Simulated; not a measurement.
# PAs4, PBE: a self-consistent calculation at fixed positions

Program: an electronic-structure code (development build), plane waves with its own PAW datasets. The cell is disordered. It was generated, and needn't be a real material.

## Input

Lengths are in Å, energies in eV and positions fractional. Keys for the starting density, mixing and convergence are left out.

```yaml
crystal:
  lattice:
    - [5.349317, 1.105473, 0.319657]
    - [1.082237, 5.940733, -0.133473]
    - [-0.226883, 0.149636, 5.098802]
  atoms:
    - { symbol: P, position: [0.934523, 0.184902, 0.646848] }
    - { symbol: As, position: [0.961655, 0.842505, 0.116523] }
    - { symbol: As, position: [0.665796, 0.477475, 0.154228] }
    - { symbol: As, position: [0.303355, 0.47775, 0.662839] }
    - { symbol: As, position: [0.334226, 0.139328, 0.162686] }
kpoints:
  mp_grid: { grid: [4, 3, 4], shift: [0.0, 0.0, 0.0] }
magnetization:
  spin_polarized: false
scf:
  occupations: { method: fermi_dirac }
  lower_state_search: "off"
hamiltonian:
  pseudopotentials: { kind: paw }
  xc: pbe
basis:
  ecutwfc: 420
```

## Result

- Free energy: -20174.7200 eV per cell, -4034.9440 eV per atom (its zero depends on the PAW datasets)
- Energy extrapolated to zero smearing: -20174.6493 eV per cell
- Valence electrons: 65
- k-points at the start of the run: 26
- Spin: not polarised

Electrons near each atom are the smooth valence density's integral over a sphere (radii in Å: P 1.39, As 1.40). The spheres may overlap, only waves up to 11 Å⁻¹ are summed, and the values aren't ionic charges.

| Atom | Electrons |
|---|---|
| P 1 | 3.79 |
| As 2 | 13.47 |
| As 3 | 13.48 |
| As 4 | 13.46 |
| As 5 | 13.46 |

Long-wave Fourier components of the smooth valence density, as its integral over the cell times exp(-iG·r), in electrons:

| h k l | d, Å | Re | Im |
|---|---|---|---|
| 0 1 0 | 5.605 | -8.85 | -6.13 |
| 0 0 1 | 5.105 | 14.6 | -16.2 |
| 1 0 0 | 5.076 | -1.52 | -7.56 |
| 1 1 0 | 4.744 | 4.37 | 9.92 |
| 0 1 -1 | 3.792 | 6.51 | 13.7 |
| 0 1 1 | 3.756 | 8.02 | -6.05 |
| 1 0 1 | 3.642 | 12.2 | 8.07 |
| 1 0 -1 | 3.559 | -7.06 | 6.45 |
| 1 1 1 | 3.498 | -10.7 | 1.45 |
| 1 1 -1 | 3.452 | 8.43 | -6.93 |
| 1 -1 0 | 3.213 | 19.8 | -15.3 |
| 1 2 0 | 2.965 | -21.6 | 9.72 |
| 0 2 0 | 2.802 | 11.8 | 3.73 |
| 1 -1 1 | 2.744 | -20.4 | -25.8 |

This state isn't known to be the ground state.
